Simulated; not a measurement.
# P2Ag2K4, r2SCAN: a self-consistent calculation at fixed positions

Program: an electronic-structure code (development build), plane waves with its own PAW datasets. The cell is strained, with displaced atoms. It was generated, and needn't be a real material.

## Input

Lengths are in Å, energies in eV and positions fractional. Keys for the starting density, mixing and convergence are left out.

```yaml
crystal:
  lattice:
    - [4.719001, 3.715281, 0.008609]
    - [4.732924, -3.733038, -0.10017]
    - [0.055647, -0.08432, -5.813239]
  atoms:
    - { symbol: P, position: [0.265383, 0.775691, 0.745733] }
    - { symbol: P, position: [0.7348, 0.251688, 0.236639] }
    - { symbol: Ag, position: [0.536559, 0.506652, 0.972412] }
    - { symbol: Ag, position: [0.466991, 0.469367, 0.478251] }
    - { symbol: K, position: [0.699312, 0.941006, 0.736357] }
    - { symbol: K, position: [0.309082, 0.997166, 0.279299] }
    - { symbol: K, position: [0.934313, 0.710183, 0.21695] }
    - { symbol: K, position: [0.03529, 0.328213, 0.733622] }
kpoints:
  mp_grid: { grid: [3, 3, 3], shift: [0.0, 0.0, 0.5] }
magnetization:
  spin_polarized: false
scf:
  occupations: { method: fermi_dirac }
  lower_state_search: "off"
hamiltonian:
  pseudopotentials: { kind: paw }
  xc: r2scan
basis:
  ecutwfc: 500
```

## Result

- Free energy: -22898.9175 eV per cell, -2862.3647 eV per atom (its zero depends on the PAW datasets)
- Energy extrapolated to zero smearing: -22898.9174 eV per cell
- Valence electrons: 84
- k-points at the start of the run: 14
- Spin: not polarised

Electrons near each atom are the smooth valence density's integral over a sphere (radii in Å: P 1.39, Ag 1.40, K 1.40). The spheres may overlap, only waves up to 11 Å⁻¹ are summed, and the values aren't ionic charges.

| Atom | Electrons |
|---|---|
| P 1 | 4.57 |
| P 2 | 4.72 |
| Ag 3 | 18.35 |
| Ag 4 | 18.22 |
| K 5 | 7.89 |
| K 6 | 7.89 |
| K 7 | 7.87 |
| K 8 | 7.87 |

Long-wave Fourier components of the smooth valence density, as the integral over the cell of the density times exp(-iG·r), in electrons:

| h k l | d, Å | Re | Im |
|---|---|---|---|
| 0 1 0 | 5.858 | -23.9 | 0.88 |
| 1 0 0 | 5.839 | -24.8 | 1.79 |
| 0 0 1 | 5.811 | -1.08 | 0.87 |
| 1 1 0 | 4.725 | 21.8 | 0.40 |
| 0 1 1 | 4.199 | 0.70 | 3.00 |
| 1 0 -1 | 4.141 | 4.01 | 7.90 |
| 1 0 1 | 4.096 | -1.45 | 8.30 |
| 0 1 -1 | 4.056 | -4.53 | 6.60 |
| 1 -1 0 | 3.723 | 20.4 | -2.67 |
| 1 1 1 | 3.701 | 2.33 | -8.74 |
| 1 1 -1 | 3.632 | -0.34 | -5.69 |
| 1 -1 -1 | 3.177 | 20.1 | -4.20 |
| 1 -1 1 | 3.094 | -19.1 | -3.31 |
| 0 2 0 | 2.929 | 22.1 | 9.44 |

This state isn't known to be the ground state.
